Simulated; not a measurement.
# Mn3Rh3As3, a composed functional: a self-consistent calculation at fixed positions

Program: an electronic-structure code (development build), plane waves with its own PAW datasets. The cell is a slab in vacuum. It was generated, and needn't be a real material.

## Input

Lengths are in Å, energies in eV and positions fractional. Keys for the starting density, mixing and convergence are left out.

```yaml
crystal:
  lattice:
    - [6.705472, 0.0, 0.0]
    - [-3.36432, 6.904663, 0.0]
    - [0.0, 0.0, 19.58429887]
  atoms:
    - { symbol: Mn, position: [0.03267, 0.484806, 0.45888656], spin: 4.5 }
    - { symbol: Mn, position: [0.524514, 0.212947, 0.53311227], spin: -4.5 }
    - { symbol: Mn, position: [0.587436, 0.595435, 0.43402115], spin: 4.5 }
    - { symbol: Rh, position: [0.064017, 0.882301, 0.49659109], spin: -1.0 }
    - { symbol: Rh, position: [0.740008, 0.021688, 0.44895843], spin: 1.0 }
    - { symbol: Rh, position: [0.390287, 0.515745, 0.56445702], spin: -1.0 }
    - { symbol: As, position: [0.093221, 0.202897, 0.52669891] }
    - { symbol: As, position: [0.788726, 0.567158, 0.56597885] }
    - { symbol: As, position: [0.409886, 0.826373, 0.50080894] }
kpoints:
  mp_grid: { grid: [3, 3, 1], shift: [0.0, 0.0, 0.0] }
magnetization:
  spin_polarized: true
scf:
  occupations: { method: fermi_dirac }
hamiltonian:
  pseudopotentials: { kind: paw }
  xc:
    exchange: { pbe: { weight: 1.0, kappa: 0.455, mu: 0.1977 } }
    correlation: pbesol
efield:
  axis: 3
  dipole_correction: true
  amplitude: -0.03
basis:
  ecutwfc: 420
```

## Result

- Free energy: -45357.1905 eV per cell, -5039.6878 eV per atom (its zero depends on the PAW datasets)
- Energy extrapolated to zero smearing: -45357.0485 eV per cell
- Valence electrons: 141
- k-points at the start of the run: 5
- Spin: collinear
- Total spin moment of the cell: about 5.3 μB

Electrons near each atom are the smooth valence density's integral over a sphere (radii in Å: Mn 1.40, Rh 1.40, As 1.40). The spheres may overlap, only waves up to 11 Å⁻¹ are summed, and the values aren't ionic charges. The spin moments are the program's own, from other spheres that don't overlap.

| Atom | Electrons | Spin moment, μB |
|---|---|---|
| Mn 1 | 13.76 | 4.13 |
| Mn 2 | 13.84 | -3.93 |
| Mn 3 | 13.71 | 4.31 |
| Rh 4 | 16.04 | 0.01 |
| Rh 5 | 16.09 | 0.02 |
| Rh 6 | 16.10 | 0.21 |
| As 7 | 14.05 | 0.00 |
| As 8 | 13.91 | 0.04 |
| As 9 | 14.16 | 0.00 |

Long-wave Fourier components of the smooth valence density, as the integral over the cell of the density times exp(-iG·r), in electrons:

| h k l | d, Å | Re | Im |
|---|---|---|---|
| 0 0 1 | 19.584 | -134 | 2.83 |
| 0 0 2 | 9.792 | 113 | -4.97 |
| 0 1 0 | 6.905 | -12.5 | 7.66 |
| 0 0 3 | 6.528 | -84.5 | 5.98 |
| 0 1 1 | 6.512 | 13.9 | -13.8 |
| 0 1 -1 | 6.512 | 5.32 | -0.10 |
| 1 -1 0 | 6.036 | 10.5 | 5.95 |
| 1 0 0 | 6.028 | -7.06 | 4.30 |
| 1 -1 1 | 5.768 | -1.06 | -0.89 |
| 1 -1 -1 | 5.768 | -16.5 | -9.82 |
| 1 0 1 | 5.761 | 11.7 | -5.65 |
| 1 0 -1 | 5.761 | -0.29 | 0.13 |
| 0 1 2 | 5.643 | -10.2 | 16.8 |
| 0 1 -2 | 5.643 | 6.29 | -6.86 |

A later search on this cell and these settings reached a state 11 meV per atom lower, so the state above isn't the ground state.
